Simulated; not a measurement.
# Pd3Hg3Y3, PBE: a self-consistent calculation at fixed positions

Program: an electronic-structure code (development build), plane waves with its own PAW datasets. The cell is a known structure type with other elements put in, then strained and with its atoms displaced. It was generated, and needn't be a real material.

## Input

Lengths are in Å, energies in eV and positions fractional. Keys for the starting density, mixing and convergence are left out.

```yaml
crystal:
  lattice:
    - [3.883838, 6.75143, -0.027302]
    - [-3.918595, 6.771497, 0.039992]
    - [-0.032579, 0.003547, 3.76506]
  atoms:
    - { symbol: Pd, position: [0.003305, 0.000116, 0.499115] }
    - { symbol: Hg, position: [0.249228, 0.756576, 0.990844] }
    - { symbol: Hg, position: [0.753263, 0.00269, 0.000114] }
    - { symbol: Hg, position: [0.001087, 0.244615, 0.009119] }
    - { symbol: Pd, position: [0.331974, 0.333285, 0.002449] }
    - { symbol: Pd, position: [0.67494, 0.662586, 0.992915] }
    - { symbol: "Y", position: [0.583952, 0.412286, 0.506619] }
    - { symbol: "Y", position: [0.415256, 0.00332, 0.500883] }
    - { symbol: "Y", position: [0.002206, 0.5853, 0.495371] }
kpoints:
  mp_grid: { grid: [3, 3, 5], shift: [0.0, 0.5, 0.5] }
magnetization:
  spin_polarized: false
scf:
  occupations: { method: fermi_dirac }
  lower_state_search: "off"
hamiltonian:
  pseudopotentials: { kind: paw }
  xc: pbe
basis:
  ecutwfc: 420
```

## Result

- Free energy: -73911.1080 eV per cell, -8212.3453 eV per atom (its zero depends on the PAW datasets)
- Energy extrapolated to zero smearing: -73911.0081 eV per cell
- Valence electrons: 147
- k-points at the start of the run: 23
- Spin: not polarised

Electrons near each atom are the smooth valence density's integral over a sphere (radii in Å: Pd 1.40, Hg 1.40, Y 1.40). The spheres may overlap, only waves up to 11 Å⁻¹ are summed, and the values aren't ionic charges.

| Atom | Electrons |
|---|---|
| Pd 1 | 17.45 |
| Hg 2 | 18.69 |
| Hg 3 | 18.69 |
| Hg 4 | 18.70 |
| Pd 5 | 17.31 |
| Pd 6 | 17.29 |
| Y 7 | 8.78 |
| Y 8 | 8.79 |
| Y 9 | 8.79 |

Long-wave Fourier components of the smooth valence density, as its integral over the cell times exp(-iG·r), in electrons:

| h k l | d, Å | Re | Im |
|---|---|---|---|
| 0 1 0 | 6.773 | 12.5 | -0.85 |
| 1 1 0 | 6.761 | 12.0 | -0.35 |
| 1 0 0 | 6.743 | 12.7 | -0.29 |
| 1 2 0 | 3.912 | 20.1 | 16.0 |
| 1 -1 0 | 3.901 | 18.8 | 15.2 |
| 2 1 0 | 3.894 | 18.1 | -17.8 |
| 0 0 1 | 3.765 | 37.9 | 0.43 |
| 0 2 0 | 3.386 | -1.65 | -0.76 |
| 2 2 0 | 3.381 | -1.24 | -1.00 |
| 2 0 0 | 3.371 | -3.33 | 0.19 |
| 0 1 1 | 3.313 | -8.78 | -0.50 |
| 1 0 -1 | 3.307 | -6.46 | 1.95 |
| 1 1 1 | 3.292 | -6.96 | 0.43 |
| 1 1 -1 | 3.287 | -6.97 | -1.24 |

This state isn't known to be the ground state.
